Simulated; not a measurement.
# Co4As8, r2SCAN: a self-consistent calculation at fixed positions

Program: an electronic-structure code (development build), plane waves with its own PAW datasets. The cell is strained, with displaced atoms. It was generated, and needn't be a real material.

## Input

Lengths are in Å, energies in eV and positions fractional. Keys for the starting density, mixing and convergence are left out.

```yaml
crystal:
  lattice:
    - [5.983753, -0.000448, -0.000884]
    - [-0.000445, 5.93743, -0.002582]
    - [-2.686056, -0.002147, 5.39732]
  atoms:
    - { symbol: Co, position: [0.28167, 0.989464, 0.290015] }
    - { symbol: Co, position: [0.733495, 0.501604, 0.227354] }
    - { symbol: Co, position: [0.742953, 0.000229, 0.73225] }
    - { symbol: Co, position: [0.249808, 0.513992, 0.761497] }
    - { symbol: As, position: [0.353414, 0.36557, 0.188816] }
    - { symbol: As, position: [0.660808, 0.854625, 0.314654] }
    - { symbol: As, position: [0.639342, 0.625988, 0.810155] }
    - { symbol: As, position: [0.346568, 0.124567, 0.674763] }
    - { symbol: As, position: [0.167634, 0.641525, 0.375824] }
    - { symbol: As, position: [0.850757, 0.133674, 0.139631] }
    - { symbol: As, position: [0.853476, 0.363521, 0.616842] }
    - { symbol: As, position: [0.158686, 0.854401, 0.860836] }
kpoints:
  mp_grid: { grid: [4, 3, 4], shift: [0.5, 0.5, 0.0] }
magnetization:
  spin_polarized: false
scf:
  occupations: { method: fermi_dirac }
  lower_state_search: "off"
hamiltonian:
  pseudopotentials: { kind: paw }
  xc: r2scan
basis:
  ecutwfc: 500
```

## Result

- Free energy: -59445.3722 eV per cell, -4953.7810 eV per atom (its zero depends on the PAW datasets)
- Energy extrapolated to zero smearing: -59445.3381 eV per cell
- Valence electrons: 188
- k-points at the start of the run: 24
- Spin: not polarised

Electrons near each atom are the smooth valence density's integral over a sphere (radii in Å: Co 1.39, As 1.40). The spheres may overlap, only waves up to 11 Å⁻¹ are summed, and the values aren't ionic charges.

| Atom | Electrons |
|---|---|
| Co 1 | 17.15 |
| Co 2 | 17.27 |
| Co 3 | 17.05 |
| Co 4 | 17.30 |
| As 5 | 14.16 |
| As 6 | 14.24 |
| As 7 | 14.16 |
| As 8 | 14.20 |
| As 9 | 14.25 |
| As 10 | 14.13 |
| As 11 | 14.23 |
| As 12 | 14.22 |

Long-wave Fourier components of the smooth valence density, as the integral over the cell of the density times exp(-iG·r), in electrons:

| h k l | d, Å | Re | Im |
|---|---|---|---|
| 0 1 0 | 5.937 | -0.69 | 4.12 |
| 0 0 1 | 5.397 | -5.85 | -0.26 |
| 1 0 0 | 5.357 | -6.71 | -1.19 |
| 1 0 -1 | 5.106 | -3.13 | 0.04 |
| 0 1 -1 | 3.995 | 1.46 | 0.02 |
| 0 1 1 | 3.992 | -1.86 | 0.50 |
| 1 -1 0 | 3.978 | -4.18 | 1.47 |
| 1 1 0 | 3.976 | 3.49 | -1.39 |
| 1 1 -1 | 3.872 | 33.9 | 1.08 |
| 1 -1 -1 | 3.871 | 34.3 | 3.77 |
| 1 0 1 | 3.162 | 2.17 | 5.85 |
| 1 0 -2 | 3.008 | -4.67 | 0.53 |
| 2 0 -1 | 2.987 | -2.24 | -4.04 |
| 0 2 0 | 2.969 | 39.1 | -1.42 |

This state isn't known to be the ground state. Spin polarisation was switched off, and a magnetic state may lie much lower.
